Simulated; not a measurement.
# Ru2LiO6Ag3, PBE: a self-consistent calculation at fixed positions

Program: an electronic-structure code (development build), plane waves with its own PAW datasets. The cell is disordered. It was generated, and needn't be a real material.

## Input

Lengths are in Å, energies in eV and positions fractional. Keys for the starting density, mixing and convergence are left out.

```yaml
crystal:
  lattice:
    - [4.809177, 0.068668, -0.070082]
    - [0.111588, 5.705793, -0.052195]
    - [-0.296033, -0.014206, 6.088296]
  atoms:
    - { symbol: Ru, position: [0.566725, 0.835492, 0.09456] }
    - { symbol: Ru, position: [0.229645, 0.383976, 0.57694] }
    - { symbol: Li, position: [0.101001, 0.587623, 0.173551] }
    - { symbol: O, position: [0.467296, 0.1205, 0.823056] }
    - { symbol: O, position: [0.215184, 0.81349, 0.472322] }
    - { symbol: O, position: [0.053028, 0.121775, 0.872237] }
    - { symbol: O, position: [0.307162, 0.074601, 0.328923] }
    - { symbol: O, position: [0.036116, 0.973723, 0.132825] }
    - { symbol: O, position: [0.302401, 0.242494, 0.07667] }
    - { symbol: Ag, position: [0.747086, 0.449065, 0.826943] }
    - { symbol: Ag, position: [0.782227, 0.897273, 0.619377] }
    - { symbol: Ag, position: [0.726208, 0.269647, 0.303256] }
kpoints:
  mp_grid: { grid: [4, 3, 3], shift: [0.0, 0.0, 0.0] }
magnetization:
  spin_polarized: false
scf:
  occupations: { method: fermi_dirac }
  lower_state_search: "off"
hamiltonian:
  pseudopotentials: { kind: paw }
  xc: pbe
basis:
  ecutwfc: 420
```

## Result

- Free energy: -38111.5017 eV per cell, -3175.9585 eV per atom (its zero depends on the PAW datasets)
- Energy extrapolated to zero smearing: -38111.2589 eV per cell
- Valence electrons: 128
- k-points at the start of the run: 19
- Spin: not polarised

Electrons near each atom are the smooth valence density's integral over a sphere (radii in Å: Ru 1.40, Li 1.40, O 0.95, Ag 1.40). The spheres may overlap, only waves up to 11 Å⁻¹ are summed, and the values aren't ionic charges.

| Atom | Electrons |
|---|---|
| Ru 1 | 14.59 |
| Ru 2 | 14.58 |
| Li 3 | 2.83 |
| O 4 | 5.39 |
| O 5 | 5.36 |
| O 6 | 5.35 |
| O 7 | 5.39 |
| O 8 | 5.36 |
| O 9 | 5.38 |
| Ag 10 | 18.01 |
| Ag 11 | 17.86 |
| Ag 12 | 17.96 |

Long-wave Fourier components of the smooth valence density, as the integral over the cell of the density times exp(-iG·r), in electrons:

| h k l | d, Å | Re | Im |
|---|---|---|---|
| 0 0 1 | 6.083 | -2.96 | 3.55 |
| 0 1 0 | 5.704 | 10.7 | -17.3 |
| 1 0 0 | 4.798 | -5.12 | 19.4 |
| 0 1 -1 | 4.182 | 3.86 | 11.6 |
| 0 1 1 | 4.139 | -2.06 | -9.90 |
| 1 0 -1 | 3.888 | -0.27 | -0.71 |
| 1 1 0 | 3.733 | -5.98 | -2.26 |
| 1 0 1 | 3.657 | -15.7 | 11.5 |
| 1 -1 0 | 3.613 | 2.72 | -0.74 |
| 1 1 -1 | 3.264 | 0.53 | -11.3 |
| 1 -1 -1 | 3.163 | 0.46 | -24.1 |
| 1 1 1 | 3.106 | -5.45 | -34.1 |
| 1 -1 1 | 3.052 | -0.65 | 7.50 |
| 0 0 2 | 3.042 | -7.22 | -7.83 |

This state isn't known to be the ground state.
